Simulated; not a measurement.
# Hg2La2, r2SCAN: a self-consistent calculation at fixed positions

Program: an electronic-structure code (development build), plane waves with its own PAW datasets. The cell is a crystal's, with a point defect. It was generated, and needn't be a real material.

## Input

Lengths are in Å, energies in eV and positions fractional. Keys for the starting density, mixing and convergence are left out.

```yaml
crystal:
  lattice:
    - [7.660069, -0.006826, 0.000214]
    - [-0.003413, 3.842966, 0.009752]
    - [0.000107, 0.009752, 3.852495]
  atoms:
    - { symbol: Hg, position: [0.999712, 0.022934, 0.041385] }
    - { symbol: La, position: [0.507407, 0.011334, 0.950009] }
    - { symbol: La, position: [0.245707, 0.52514, 0.494923] }
    - { symbol: Hg, position: [0.724701, 0.519715, 0.467364] }
kpoints:
  mp_grid: { grid: [3, 5, 5], shift: [0.0, 0.0, 0.5] }
magnetization:
  spin_polarized: false
scf:
  occupations: { method: fermi_dirac, width: 0.0145 }
  lower_state_search: "off"
hamiltonian:
  pseudopotentials: { kind: paw }
  xc: r2scan
basis:
  ecutwfc: 500
```

## Result

- Free energy: -40185.9299 eV per cell, -10046.4825 eV per atom (its zero depends on the PAW datasets)
- Energy extrapolated to zero smearing: -40185.9284 eV per cell
- Valence electrons: 62
- k-points at the start of the run: 38
- Spin: not polarised

Electrons near each atom are the smooth valence density's integral over a sphere (radii in Å: Hg 1.40, La 1.40). The spheres may overlap, only waves up to 11 Å⁻¹ are summed, and the values aren't ionic charges.

| Atom | Electrons |
|---|---|
| Hg 1 | 18.59 |
| La 2 | 8.34 |
| La 3 | 8.32 |
| Hg 4 | 18.63 |

Long-wave Fourier components of the smooth valence density, as its integral over the cell times exp(-iG·r), in electrons:

| h k l | d, Å | Re | Im |
|---|---|---|---|
| 1 0 0 | 7.660 | 6.61 | 9.51 |
| 0 0 1 | 3.853 | -0.45 | -5.29 |
| 0 1 0 | 3.843 | 0.04 | 0.18 |
| 2 0 0 | 3.830 | 0.76 | -5.35 |
| 1 0 1 | 3.442 | 13.4 | -13.0 |
| 1 0 -1 | 3.442 | 8.27 | -3.67 |
| 1 -1 0 | 3.437 | 11.9 | -6.66 |
| 1 1 0 | 3.433 | 10.0 | -10.5 |
| 0 1 1 | 2.728 | 28.3 | -3.23 |
| 2 0 1 | 2.716 | 27.4 | 3.80 |
| 2 0 -1 | 2.716 | 28.7 | 3.02 |
| 2 -1 0 | 2.715 | 28.1 | 7.17 |
| 0 1 -1 | 2.714 | 28.2 | -4.15 |
| 2 1 0 | 2.710 | 28.9 | -0.28 |

This state isn't known to be the ground state.
